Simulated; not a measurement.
# As2Tl2Ca2, a composed functional: a self-consistent calculation at fixed positions

Program: an electronic-structure code (development build), plane waves with its own PAW datasets. The cell is a known structure type with other elements put in, at an estimated volume. It was generated, and needn't be a real material.

## Input

Lengths are in Å, energies in eV and positions fractional. Keys for the starting density, mixing and convergence are left out.

```yaml
crystal:
  lattice:
    - [4.540505, 0.0, 0.0]
    - [-2.270252, 3.932195, 0.0]
    - [0.0, 0.0, 8.41785]
  atoms:
    - { symbol: As, position: [0.3333, 0.6667, 0.75] }
    - { symbol: As, position: [0.6666, 0.3333, 0.25] }
    - { symbol: Tl, position: [0.3333, 0.6667, 0.25] }
    - { symbol: Tl, position: [0.6666, 0.3333, 0.75] }
    - { symbol: Ca, position: [0.0, 0.0, 0.0] }
    - { symbol: Ca, position: [0.0, 0.0, 0.5] }
kpoints:
  mp_grid: { grid: [5, 5, 2], shift: [0.0, 0.0, 0.5] }
magnetization:
  spin_polarized: false
scf:
  occupations: { method: fermi_dirac }
  lower_state_search: "off"
hamiltonian:
  pseudopotentials: { kind: paw }
  xc: { exchange: pbe, correlation: pbe }
basis:
  ecutwfc: 420
```

## Result

- Free energy: -36235.5323 eV per cell, -6039.2554 eV per atom (its zero depends on the PAW datasets)
- Energy extrapolated to zero smearing: -36235.4861 eV per cell
- Valence electrons: 76
- k-points at the start of the run: 9
- Spin: not polarised

Electrons near each atom are the smooth valence density's integral over a sphere (radii in Å: As 1.40, Tl 1.40, Ca 1.40). The spheres may overlap, only waves up to 11 Å⁻¹ are summed, and the values aren't ionic charges.

| Atom | Electrons |
|---|---|
| As 1 | 14.11 |
| As 2 | 14.11 |
| Tl 3 | 11.54 |
| Tl 4 | 11.54 |
| Ca 5 | 8.39 |
| Ca 6 | 8.39 |

Long-wave Fourier components of the smooth valence density, as its integral over the cell times exp(-iG·r), in electrons:

| h k l | d, Å | Re | Im |
|---|---|---|---|
| 0 0 2 | 4.209 | -28.2 | 0.00 |
| 0 1 0 | 3.932 | -7.02 | 0.00 |
| 1 0 0 | 3.932 | -7.03 | -0.01 |
| 1 -1 0 | 3.932 | -7.03 | -0.01 |
| 0 1 1 | 3.563 | -5.19 | 0.00 |
| 0 1 -1 | 3.563 | 5.19 | 0.00 |
| 1 0 1 | 3.563 | 5.19 | 0.00 |
| 1 0 -1 | 3.563 | -5.19 | 0.00 |
| 1 -1 1 | 3.563 | -5.19 | 0.00 |
| 1 -1 -1 | 3.563 | 5.19 | 0.00 |
| 0 1 2 | 2.873 | 27.0 | 0.00 |
| 0 1 -2 | 2.873 | 27.0 | 0.00 |
| 1 0 2 | 2.873 | 27.0 | 0.01 |
| 1 0 -2 | 2.873 | 27.0 | 0.01 |

This state isn't known to be the ground state.
